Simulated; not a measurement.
# Pt4Sm2, PBE: a self-consistent calculation at fixed positions

Program: an electronic-structure code (development build), plane waves with its own PAW datasets. The cell is a known structure type with other elements put in, then strained and with its atoms displaced. It was generated, and needn't be a real material.

## Input

Lengths are in Å, energies in eV and positions fractional. Keys for the starting density, mixing and convergence are left out.

```yaml
crystal:
  lattice:
    - [-0.022691, 3.988755, 4.012281]
    - [3.989507, -0.015862, 4.005452]
    - [3.962475, 3.954895, 0.01117]
  atoms:
    - { symbol: Pt, position: [0.603252, 0.622973, 0.598202] }
    - { symbol: Pt, position: [0.09589, 0.615039, 0.654105] }
    - { symbol: Pt, position: [0.555999, 0.662539, 0.117804] }
    - { symbol: Pt, position: [0.584593, 0.148103, 0.618115] }
    - { symbol: Sm, position: [0.959743, 0.017376, 0.04361] }
    - { symbol: Sm, position: [0.211355, 0.329558, 0.204764] }
kpoints:
  mp_grid: { grid: [4, 4, 4], shift: [0.5, 0.5, 0.5] }
magnetization:
  spin_polarized: false
scf:
  occupations: { method: fermi_dirac }
  lower_state_search: "off"
hamiltonian:
  pseudopotentials: { kind: paw }
  xc: pbe
basis:
  ecutwfc: 420
```

## Result

- Free energy: -66577.6969 eV per cell, -11096.2828 eV per atom (its zero depends on the PAW datasets)
- Energy extrapolated to zero smearing: -66576.8833 eV per cell
- Valence electrons: 104
- k-points at the start of the run: 32
- Spin: not polarised

Electrons near each atom are the smooth valence density's integral over a sphere (radii in Å: Pt 1.40, Sm 1.40). The spheres may overlap, only waves up to 11 Å⁻¹ are summed, and the values aren't ionic charges.

| Atom | Electrons |
|---|---|
| Pt 1 | 16.92 |
| Pt 2 | 16.93 |
| Pt 3 | 16.93 |
| Pt 4 | 16.92 |
| Sm 5 | 13.68 |
| Sm 6 | 13.71 |

Long-wave Fourier components of the smooth valence density, as its integral over the cell times exp(-iG·r), in electrons:

| h k l | d, Å | Re | Im |
|---|---|---|---|
| 1 0 0 | 4.632 | -11.2 | 4.26 |
| 0 1 0 | 4.621 | -14.0 | 8.63 |
| 1 1 1 | 4.597 | -7.53 | -11.6 |
| 0 0 1 | 4.580 | -5.13 | 5.62 |
| 1 1 0 | 4.003 | 0.15 | 4.29 |
| 0 1 1 | 3.987 | 4.16 | -1.73 |
| 1 0 1 | 3.979 | 3.25 | -6.05 |
| 1 -1 0 | 2.834 | 12.1 | 10.8 |
| 2 1 1 | 2.829 | 14.1 | 6.62 |
| 1 2 1 | 2.827 | 15.5 | -7.71 |
| 1 0 -1 | 2.823 | 16.3 | -2.05 |
| 0 1 -1 | 2.816 | 13.7 | 1.26 |
| 1 1 2 | 2.799 | 16.3 | -7.64 |
| 2 1 0 | 2.417 | 11.2 | 25.5 |

This state isn't known to be the ground state.
